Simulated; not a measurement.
# Au4I2Si2, a composed functional: a self-consistent calculation at fixed positions

Program: an electronic-structure code (development build), plane waves with its own PAW datasets. The cell is a known structure type with other elements put in, then strained and with its atoms displaced. It was generated, and needn't be a real material.

## Input

Lengths are in Å, energies in eV and positions fractional. Keys for the starting density, mixing and convergence are left out.

```yaml
crystal:
  lattice:
    - [2.468857, 4.143551, -0.037363]
    - [-2.403649, 4.105904, 0.009874]
    - [-0.091648, -0.030792, 9.440146]
  atoms:
    - { symbol: Au, position: [0.331058, 0.328775, 0.085134] }
    - { symbol: Au, position: [0.664027, 0.672909, 0.590721] }
    - { symbol: Au, position: [0.337582, 0.336151, 0.410623] }
    - { symbol: Au, position: [0.660234, 0.669422, 0.915339] }
    - { symbol: I, position: [0.663245, 0.666936, 0.250815] }
    - { symbol: I, position: [0.337166, 0.33796, 0.752488] }
    - { symbol: Si, position: [0.976236, 0.011679, 0.003799] }
    - { symbol: Si, position: [0.002128, 0.999846, 0.497897] }
kpoints:
  mp_grid: { grid: [3, 3, 1], shift: [0, 0, 0] }
magnetization:
  spin_polarized: false
scf:
  occupations: { method: fermi_dirac }
hamiltonian:
  pseudopotentials: { kind: paw }
  xc: { exchange: pbe, correlation: pbe, exx: { coeff: 0.389 } }
basis:
  ecutwfc: 420
```

## Result

The hybrid ran on the mesh above. Its free energy and density were then corrected to a 4×4×2 mesh, by adding the change that a PBE run showed between the two meshes.

- Free energy: -68902.8501 eV per cell, -8612.8563 eV per atom (its zero depends on the PAW datasets)
- Valence electrons: 118
- k-points at the start of the run: 5
- Spin: not polarised

Electrons near each atom are the smooth valence density's integral over a sphere (radii in Å: Au 1.40, I 1.40, Si 1.40). The spheres may overlap, only waves up to 11 Å⁻¹ are summed, and the values aren't ionic charges.

| Atom | Electrons |
|---|---|
| Au 1 | 17.73 |
| Au 2 | 17.71 |
| Au 3 | 17.72 |
| Au 4 | 17.73 |
| I 5 | 15.01 |
| I 6 | 15.00 |
| Si 7 | 2.73 |
| Si 8 | 2.71 |

Long-wave Fourier components of the smooth valence density, as its integral over the cell times exp(-iG·r), in electrons:

| h k l | d, Å | Re | Im |
|---|---|---|---|
| 0 0 1 | 9.439 | 0.77 | -0.05 |
| 0 0 2 | 4.719 | 5.89 | 0.34 |
| 1 0 0 | 4.223 | -39.7 | -0.05 |
| 0 1 0 | 4.166 | -37.6 | 0.39 |
| 1 1 0 | 4.124 | -37.2 | 0.31 |
| 1 0 -1 | 3.884 | 4.35 | 0.11 |
| 0 1 1 | 3.830 | -4.89 | -0.77 |
| 1 0 1 | 3.827 | -4.59 | -0.65 |
| 0 1 -1 | 3.793 | 4.76 | -0.54 |
| 1 1 -1 | 3.788 | -4.69 | -0.72 |
| 1 1 1 | 3.771 | 3.25 | -0.28 |
| 1 0 -2 | 3.179 | 0.93 | 0.65 |
| 0 0 3 | 3.146 | 2.03 | -0.15 |
| 0 1 2 | 3.144 | 2.77 | -1.10 |

This state isn't known to be the ground state.
